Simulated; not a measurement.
# MgPbSn6, PBE: a self-consistent calculation at fixed positions

Program: an electronic-structure code (development build), plane waves with its own PAW datasets. The cell is a known structure type with other elements put in, at an estimated volume. It was generated, and needn't be a real material.

## Input

Lengths are in Å, energies in eV and positions fractional. Keys for the starting density, mixing and convergence are left out.

```yaml
crystal:
  lattice:
    - [3.186161, 5.518589, 0.0]
    - [-3.186161, 5.518589, 0.0]
    - [-3.186161, 1.839526, 5.648099]
  atoms:
    - { symbol: Mg, position: [0.0, 0.0, 0.0] }
    - { symbol: Pb, position: [0.5, 0.0, 0.5] }
    - { symbol: Sn, position: [0.239, 0.859, 0.76] }
    - { symbol: Sn, position: [0.902, 0.479, 0.76] }
    - { symbol: Sn, position: [0.619, 0.142, 0.76] }
    - { symbol: Sn, position: [0.761, 0.141, 0.24] }
    - { symbol: Sn, position: [0.098, 0.521, 0.24] }
    - { symbol: Sn, position: [0.381, 0.858, 0.24] }
kpoints:
  mp_grid: { grid: [4, 4, 3], shift: [0.0, 0.0, 0.5] }
magnetization:
  spin_polarized: false
scf:
  occupations: { method: gaussian, width: 0.0474 }
  lower_state_search: "off"
hamiltonian:
  pseudopotentials: { kind: paw }
  xc: pbe
basis:
  ecutwfc: 420
```

## Result

- Free energy: -49964.5115 eV per cell, -6245.5639 eV per atom (its zero depends on the PAW datasets)
- Energy extrapolated to zero smearing: -49964.5086 eV per cell
- Valence electrons: 108
- k-points at the start of the run: 26
- Spin: not polarised

Electrons near each atom are the smooth valence density's integral over a sphere (radii in Å: Mg 1.40, Pb 1.40, Sn 1.40). The spheres may overlap, only waves up to 11 Å⁻¹ are summed, and the values aren't ionic charges.

| Atom | Electrons |
|---|---|
| Mg 1 | 10.22 |
| Pb 2 | 12.78 |
| Sn 3 | 12.35 |
| Sn 4 | 12.36 |
| Sn 5 | 12.35 |
| Sn 6 | 12.35 |
| Sn 7 | 12.36 |
| Sn 8 | 12.35 |

Long-wave Fourier components of the smooth valence density, as its integral over the cell times exp(-iG·r), in electrons:

| h k l | d, Å | Re | Im |
|---|---|---|---|
| 0 0 1 | 5.648 | 1.88 | 0.00 |
| 1 0 0 | 5.247 | 1.16 | 0.00 |
| 1 1 0 | 5.247 | 1.16 | 0.00 |
| 0 1 1 | 5.247 | 1.15 | 0.00 |
| 1 0 -1 | 4.624 | 24.6 | 0.00 |
| 1 1 1 | 4.624 | 24.6 | 0.00 |
| 0 1 0 | 4.624 | 24.6 | 0.00 |
| 1 0 1 | 3.360 | 11.4 | 0.00 |
| 0 1 2 | 3.360 | 11.4 | 0.00 |
| 1 1 -1 | 3.360 | 11.4 | 0.00 |
| 2 1 0 | 3.186 | -9.50 | 0.00 |
| 1 -1 -1 | 3.186 | -9.52 | 0.00 |
| 1 2 1 | 3.186 | -9.51 | 0.00 |
| 1 0 -2 | 2.888 | -2.09 | 0.00 |

This state isn't known to be the ground state.
